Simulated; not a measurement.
# CaAuBi, r2SCAN: a self-consistent calculation at fixed positions

Program: an electronic-structure code (development build), plane waves with its own PAW datasets. The cell matches entry 1510599 of the Crystallography Open Database, at 0.983 times its volume per atom.

## Input

Lengths are in Å, energies in eV and positions fractional. Keys for the starting density, mixing and convergence are left out.

```yaml
crystal:
  lattice:
    - [0.0, 3.405831, 3.405831]
    - [3.405831, 0.0, 3.405831]
    - [3.405831, 3.405831, 0.0]
  atoms:
    - { symbol: Ca, position: [0.0, 0.0, 0.0] }
    - { symbol: Au, position: [0.25, 0.25, 0.25] }
    - { symbol: Bi, position: [0.5, 0.5, 0.5] }
kpoints:
  mp_grid: { grid: [5, 5, 5], shift: [0.0, 0.0, 0.0] }
magnetization:
  spin_polarized: false
scf:
  occupations: { method: fermi_dirac, width: 0.0117 }
  lower_state_search: "off"
hamiltonian:
  pseudopotentials: { kind: paw }
  xc: r2scan
basis:
  ecutwfc: 500
```

## Result

- Free energy: -27398.6031 eV per cell, -9132.8677 eV per atom (its zero depends on the PAW datasets)
- Energy extrapolated to zero smearing: -27398.6026 eV per cell
- Valence electrons: 44
- k-points at the start of the run: 10
- Spin: not polarised

Electrons near each atom are the smooth valence density's integral over a sphere (radii in Å: Ca 1.40, Au 1.40, Bi 1.40). The spheres may overlap, only waves up to 11 Å⁻¹ are summed, and the values aren't ionic charges.

| Atom | Electrons |
|---|---|
| Ca 1 | 8.48 |
| Au 2 | 17.97 |
| Bi 3 | 12.94 |

Long-wave Fourier components of the smooth valence density, as the integral over the cell of the density times exp(-iG·r), in electrons:

| h k l | d, Å | Re | Im |
|---|---|---|---|
| 0 0 1 | 3.933 | -3.31 | -14.3 |
| 0 1 0 | 3.933 | -3.31 | -14.3 |
| 1 0 0 | 3.933 | -3.31 | -14.3 |
| 1 1 1 | 3.933 | -3.31 | 14.3 |
| 0 1 1 | 3.406 | 2.15 | 0.00 |
| 1 0 1 | 3.406 | 2.15 | 0.00 |
| 1 1 0 | 3.406 | 2.15 | 0.00 |
| 0 1 -1 | 2.408 | 19.7 | 0.00 |
| 1 0 -1 | 2.408 | 19.7 | 0.00 |
| 1 1 2 | 2.408 | 19.7 | 0.00 |
| 1 -1 0 | 2.408 | 19.7 | 0.00 |
| 1 2 1 | 2.408 | 19.7 | 0.00 |
| 2 1 1 | 2.408 | 19.7 | 0.00 |
| 0 1 2 | 2.054 | -0.82 | 7.28 |

This state isn't known to be the ground state.
